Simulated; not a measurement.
# CoO2, PBE: a self-consistent calculation at fixed positions

Program: an electronic-structure code (development build), plane waves with its own PAW datasets. The cell is a known structure type with other elements put in, then strained and with its atoms displaced. It was generated, and needn't be a real material.

## Input

Lengths are in Å, energies in eV and positions fractional. Keys for the starting density, mixing and convergence are left out.

```yaml
crystal:
  lattice:
    - [-0.050668, 2.278914, 2.284988]
    - [2.144222, -0.002678, 2.236998]
    - [2.121303, 2.208005, 0.020241]
  atoms:
    - { symbol: Co, position: [0.04329, 0.946151, 0.991121] }
    - { symbol: O, position: [0.253333, 0.245365, 0.257784] }
    - { symbol: O, position: [0.702426, 0.796179, 0.722194] }
kpoints:
  mp_grid: { grid: [7, 7, 7], shift: [0.0, 0.5, 0.0] }
magnetization:
  spin_polarized: false
scf:
  occupations: { method: fermi_dirac }
  lower_state_search: "off"
hamiltonian:
  pseudopotentials: { kind: paw }
  xc: pbe
basis:
  ecutwfc: 420
```

## Result

- Free energy: -6256.5771 eV per cell, -2085.5257 eV per atom (its zero depends on the PAW datasets)
- Energy extrapolated to zero smearing: -6256.5434 eV per cell
- Valence electrons: 29
- k-points at the start of the run: 172
- Spin: not polarised

Electrons near each atom are the smooth valence density's integral over a sphere (radii in Å: Co 1.39, O 0.95). The spheres may overlap, only waves up to 11 Å⁻¹ are summed, and the values aren't ionic charges.

| Atom | Electrons |
|---|---|
| Co 1 | 18.74 |
| O 2 | 5.75 |
| O 3 | 5.76 |

Long-wave Fourier components of the smooth valence density, as the integral over the cell of the density times exp(-iG·r), in electrons:

| h k l | d, Å | Re | Im |
|---|---|---|---|
| 1 0 0 | 2.624 | 9.92 | -3.27 |
| 0 1 0 | 2.552 | 12.0 | 3.61 |
| 1 1 1 | 2.544 | 12.2 | 1.44 |
| 0 0 1 | 2.516 | 10.4 | 0.59 |
| 1 1 0 | 2.250 | 3.56 | 0.64 |
| 1 0 1 | 2.243 | 3.67 | -3.59 |
| 0 1 1 | 2.157 | 2.76 | 4.35 |
| 2 1 1 | 1.613 | 11.6 | -0.32 |
| 1 -1 0 | 1.581 | 9.88 | -3.34 |
| 1 0 -1 | 1.566 | 11.0 | -2.12 |
| 0 1 -1 | 1.565 | 10.9 | 1.37 |
| 1 2 1 | 1.548 | 10.4 | 3.05 |
| 1 1 2 | 1.530 | 10.8 | 1.78 |
| 2 0 1 | 1.374 | 6.72 | -2.56 |

This state isn't known to be the ground state. Spin polarisation was switched off, and a magnetic state may lie much lower.
